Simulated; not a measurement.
# In2Se4Tl2, PBE: a self-consistent calculation at fixed positions

Program: an electronic-structure code (development build), plane waves with its own PAW datasets. The cell is strained, with displaced atoms. It was generated, and needn't be a real material.

## Input

Lengths are in Å, energies in eV and positions fractional. Keys for the starting density, mixing and convergence are left out.

```yaml
crystal:
  lattice:
    - [-4.091032, 4.073438, 3.375956]
    - [4.139338, -4.024491, 3.375199]
    - [4.032903, 3.966361, -3.31819]
  atoms:
    - { symbol: In, position: [0.758014, 0.228777, 0.423162] }
    - { symbol: In, position: [0.304949, 0.801946, 0.511668] }
    - { symbol: Se, position: [0.704419, 0.178957, 0.793129] }
    - { symbol: Se, position: [0.213265, 0.287805, 0.501866] }
    - { symbol: Se, position: [0.258263, 0.791381, 0.149578] }
    - { symbol: Se, position: [0.7887, 0.651589, 0.490436] }
    - { symbol: Tl, position: [0.251681, 0.263177, 0.050556] }
    - { symbol: Tl, position: [0.728185, 0.728315, 0.974149] }
kpoints:
  mp_grid: { grid: [4, 4, 3], shift: [0.0, 0.5, 0.5] }
magnetization:
  spin_polarized: false
scf:
  occupations: { method: fermi_dirac }
  lower_state_search: "off"
hamiltonian:
  pseudopotentials: { kind: paw }
  xc: pbe
basis:
  ecutwfc: 420
```

## Result

- Free energy: -55962.3519 eV per cell, -6995.2940 eV per atom (its zero depends on the PAW datasets)
- Energy extrapolated to zero smearing: -55962.3483 eV per cell
- Valence electrons: 116
- k-points at the start of the run: 24
- Spin: not polarised

Electrons near each atom are the smooth valence density's integral over a sphere (radii in Å: In 1.40, Se 1.40, Tl 1.40). The spheres may overlap, only waves up to 11 Å⁻¹ are summed, and the values aren't ionic charges.

| Atom | Electrons |
|---|---|
| In 1 | 11.40 |
| In 2 | 11.65 |
| Se 3 | 15.13 |
| Se 4 | 14.86 |
| Se 5 | 15.13 |
| Se 6 | 14.89 |
| Tl 7 | 11.20 |
| Tl 8 | 11.17 |

Long-wave Fourier components of the smooth valence density, as the integral over the cell of the density times exp(-iG·r), in electrons:

| h k l | d, Å | Re | Im |
|---|---|---|---|
| 1 -1 0 | 5.772 | -6.16 | -2.10 |
| 0 0 1 | 5.689 | -16.0 | -4.26 |
| 0 1 0 | 5.241 | 0.75 | -1.83 |
| 1 0 0 | 5.207 | -2.60 | -0.09 |
| 1 0 -1 | 5.168 | 15.9 | 0.32 |
| 0 1 -1 | 5.133 | -5.16 | 3.39 |
| 1 -1 -1 | 4.085 | 8.06 | 2.08 |
| 1 -1 1 | 4.019 | 0.33 | 1.63 |
| 1 1 -1 | 3.375 | 12.6 | 9.57 |
| 1 -2 0 | 3.228 | -37.5 | 8.48 |
| 0 1 1 | 3.217 | 19.1 | 7.73 |
| 2 -1 -1 | 3.212 | -32.7 | 3.83 |
| 2 -1 0 | 3.204 | 17.7 | -4.01 |
| 1 0 1 | 3.192 | -23.5 | -6.40 |

This state isn't known to be the ground state.
